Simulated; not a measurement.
# Ca2Ni2Ge2ReH, r2SCAN: a self-consistent calculation at fixed positions

Program: an electronic-structure code (development build), plane waves with its own PAW datasets. The cell is a crystal's, with a point defect. It was generated, and needn't be a real material.

## Input

Lengths are in Å, energies in eV and positions fractional. Keys for the starting density, mixing and convergence are left out.

```yaml
crystal:
  lattice:
    - [4.181731, -0.128926, -0.034246]
    - [-0.128926, 4.031089, -0.007741]
    - [-0.066443, -0.015019, 8.416683]
  atoms:
    - { symbol: Ca, position: [0.234908, 0.240193, 0.152669] }
    - { symbol: Ca, position: [0.742567, 0.750724, 0.856044] }
    - { symbol: Ni, position: [0.737471, 0.237313, 0.496852] }
    - { symbol: Ni, position: [0.252028, 0.728248, 0.495384] }
    - { symbol: Ge, position: [0.25207, 0.232451, 0.646223] }
    - { symbol: Ge, position: [0.742182, 0.764459, 0.340347] }
    - { symbol: Re, position: [0.752966, 0.248498, 0.00387] }
    - { symbol: H, position: [0.259272, 0.735677, 0.003714] }
kpoints:
  mp_grid: { grid: [4, 5, 2], shift: [0.5, 0.0, 0.0] }
magnetization:
  spin_polarized: false
scf:
  occupations: { method: fermi_dirac }
  lower_state_search: "off"
hamiltonian:
  pseudopotentials: { kind: paw }
  xc: r2scan
basis:
  ecutwfc: 500
```

## Result

- Free energy: -34830.1188 eV per cell, -4353.7649 eV per atom (its zero depends on the PAW datasets)
- Energy extrapolated to zero smearing: -34830.0020 eV per cell
- Valence electrons: 100
- k-points at the start of the run: 20
- Spin: not polarised

Electrons near each atom are the smooth valence density's integral over a sphere (radii in Å: Ca 1.40, Ni 1.38, Ge 1.40, Re 1.40, H 0.66). The spheres may overlap, only waves up to 11 Å⁻¹ are summed, and the values aren't ionic charges.

| Atom | Electrons |
|---|---|
| Ca 1 | 8.94 |
| Ca 2 | 9.02 |
| Ni 3 | 17.64 |
| Ni 4 | 17.63 |
| Ge 5 | 12.97 |
| Ge 6 | 12.97 |
| Re 7 | 13.93 |
| H 8 | 0.58 |

Long-wave Fourier components of the smooth valence density, as its integral over the cell times exp(-iG·r), in electrons:

| h k l | d, Å | Re | Im |
|---|---|---|---|
| 0 0 1 | 8.416 | -24.0 | -2.14 |
| 0 0 2 | 4.208 | 31.0 | 0.51 |
| 1 0 0 | 4.175 | -1.63 | 10.1 |
| 0 1 0 | 4.025 | 1.87 | -10.0 |
| 1 0 -1 | 3.765 | -5.10 | 10.9 |
| 1 0 1 | 3.716 | 9.20 | 10.0 |
| 0 1 -1 | 3.638 | -6.97 | -7.94 |
| 0 1 1 | 3.625 | 6.72 | -8.23 |
| 1 -1 0 | 2.993 | -5.67 | 3.03 |
| 1 0 -2 | 2.988 | 27.1 | 7.72 |
| 1 0 2 | 2.940 | -28.8 | 5.34 |
| 0 1 -2 | 2.915 | 27.2 | -7.80 |
| 0 1 2 | 2.902 | -30.1 | -8.92 |
| 1 -1 -1 | 2.828 | 11.8 | -1.63 |

This state isn't known to be the ground state.
